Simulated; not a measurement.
# CdVO3, a composed functional: a self-consistent calculation at fixed positions

Program: an electronic-structure code (development build), plane waves with its own PAW datasets. The cell is a known structure type with other elements put in, at an estimated volume. It was generated, and needn't be a real material.

## Input

Lengths are in Å, energies in eV and positions fractional. Keys for the starting density, mixing and convergence are left out.

```yaml
crystal:
  lattice:
    - [3.69943238, 0.0, 0.0]
    - [0.0, 3.69943238, 0.0]
    - [0.0, 0.0, 3.93721961]
  atoms:
    - { symbol: Cd, position: [0.0, 0.0, 0.0] }
    - { symbol: V, position: [0.5, 0.5, 0.539], spin: 2.0 }
    - { symbol: O, position: [0.5, 0.5, 0.114] }
    - { symbol: O, position: [0.5, 0.0, 0.617] }
    - { symbol: O, position: [0.0, 0.5, 0.617] }
kpoints:
  mp_grid: { grid: [5, 5, 5], shift: [0, 0, 0] }
magnetization:
  spin_polarized: true
scf:
  occupations: { method: gaussian, width: 0.019 }
hamiltonian:
  pseudopotentials: { kind: paw }
  xc: { exchange: pbesol, correlation: pbesol, exx: { coeff: 0.101 } }
basis:
  ecutwfc: 420
```

## Result

- Free energy: -12766.9171 eV per cell, -2553.3834 eV per atom (its zero depends on the PAW datasets)
- Energy extrapolated to zero smearing: -12766.9169 eV per cell
- Valence electrons: 51
- k-points at the start of the run: 18
- Spin: collinear
- Total spin moment of the cell: about 0.9 μB

Electrons near each atom are the smooth valence density's integral over a sphere (radii in Å: Cd 1.40, V 1.40, O 0.95). The spheres may overlap, only waves up to 11 Å⁻¹ are summed, and the values aren't ionic charges. The spin moments are the program's own, from other spheres that don't overlap.

| Atom | Electrons | Spin moment, μB |
|---|---|---|
| Cd 1 | 18.55 | 0.03 |
| V 2 | 14.17 | 0.58 |
| O 3 | 5.74 | -0.04 |
| O 4 | 5.76 | 0.01 |
| O 5 | 5.76 | 0.01 |

Long-wave Fourier components of the smooth valence density, as the integral over the cell of the density times exp(-iG·r), in electrons:

| h k l | d, Å | Re | Im |
|---|---|---|---|
| 0 0 1 | 3.937 | 2.38 | 5.88 |
| 0 1 0 | 3.699 | 0.87 | 0.00 |
| 1 0 0 | 3.699 | 0.87 | 0.00 |
| 0 1 1 | 2.696 | 16.7 | 0.97 |
| 0 1 -1 | 2.696 | 16.7 | -0.97 |
| 1 0 1 | 2.696 | 16.7 | 0.97 |
| 1 0 -1 | 2.696 | 16.7 | -0.97 |
| 1 1 0 | 2.616 | 15.4 | 0.00 |
| 1 -1 0 | 2.616 | 15.4 | 0.00 |
| 1 1 1 | 2.179 | 11.8 | -5.27 |
| 1 1 -1 | 2.179 | 11.8 | 5.27 |
| 1 -1 1 | 2.179 | 11.8 | -5.27 |
| 1 -1 -1 | 2.179 | 11.8 | 5.27 |
| 0 0 2 | 1.969 | 15.1 | -11.5 |

This state isn't known to be the ground state. A hybrid can settle in a wrong state on a partly filled d or f shell, so these values are doubtful.
